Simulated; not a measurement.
# Ta4P4, PBE: a self-consistent calculation at fixed positions

Program: an electronic-structure code (development build), plane waves with its own PAW datasets. The cell is a slab in vacuum. It was generated, and needn't be a real material.

## Input

Lengths are in Å, energies in eV and positions fractional. Keys for the starting density, mixing and convergence are left out.

```yaml
crystal:
  lattice:
    - [6.335892, 0.0, 0.0]
    - [-1.041106, -3.167553, 0.0]
    - [0.0, 0.0, 17.144458]
  atoms:
    - { symbol: Ta, position: [0.117095, 0.064712, 0.169276] }
    - { symbol: Ta, position: [0.258286, 0.153844, 0.36419] }
    - { symbol: Ta, position: [0.594799, 0.80518, 0.11714] }
    - { symbol: Ta, position: [0.739191, 0.923416, 0.315252] }
    - { symbol: P, position: [0.067154, 0.506955, 0.075485] }
    - { symbol: P, position: [0.188198, 0.618678, 0.270683] }
    - { symbol: P, position: [0.539221, 0.270858, 0.028487] }
    - { symbol: P, position: [0.665611, 0.34633, 0.217934] }
kpoints:
  mp_grid: { grid: [3, 6, 1], shift: [0.5, 0.0, 0.0] }
magnetization:
  spin_polarized: false
scf:
  occupations: { method: fermi_dirac }
  lower_state_search: "off"
hamiltonian:
  pseudopotentials: { kind: paw }
  xc: pbe
basis:
  ecutwfc: 420
```

## Result

- Free energy: -42747.1291 eV per cell, -5343.3911 eV per atom (its zero depends on the PAW datasets)
- Energy extrapolated to zero smearing: -42747.0203 eV per cell
- Valence electrons: 72
- k-points at the start of the run: 10
- Spin: not polarised

Electrons near each atom are the smooth valence density's integral over a sphere (radii in Å: Ta 1.40, P 1.39). The spheres may overlap, only waves up to 11 Å⁻¹ are summed, and the values aren't ionic charges.

| Atom | Electrons |
|---|---|
| Ta 1 | 11.44 |
| Ta 2 | 11.10 |
| Ta 3 | 11.49 |
| Ta 4 | 11.05 |
| P 5 | 4.65 |
| P 6 | 5.11 |
| P 7 | 4.73 |
| P 8 | 5.04 |

Long-wave Fourier components of the smooth valence density, as its integral over the cell times exp(-iG·r), in electrons:

| h k l | d, Å | Re | Im |
|---|---|---|---|
| 0 0 1 | 17.145 | 11.6 | -53.4 |
| 0 0 2 | 8.572 | -16.3 | -7.16 |
| 1 0 0 | 6.019 | -2.90 | -2.04 |
| 0 0 3 | 5.715 | 5.11 | -9.13 |
| 1 0 1 | 5.679 | -4.45 | 3.81 |
| 1 0 -1 | 5.679 | -1.78 | 4.56 |
| 1 0 2 | 4.926 | -1.47 | -0.35 |
| 1 0 -2 | 4.926 | -8.61 | -1.42 |
| 0 0 4 | 4.286 | -16.1 | -9.48 |
| 1 0 3 | 4.144 | -7.78 | 6.53 |
| 1 0 -3 | 4.144 | -0.14 | -3.17 |
| 1 0 4 | 3.491 | 9.40 | 10.6 |
| 1 0 -4 | 3.491 | -6.12 | 0.11 |
| 0 0 5 | 3.429 | -5.55 | 14.1 |

This state isn't known to be the ground state.
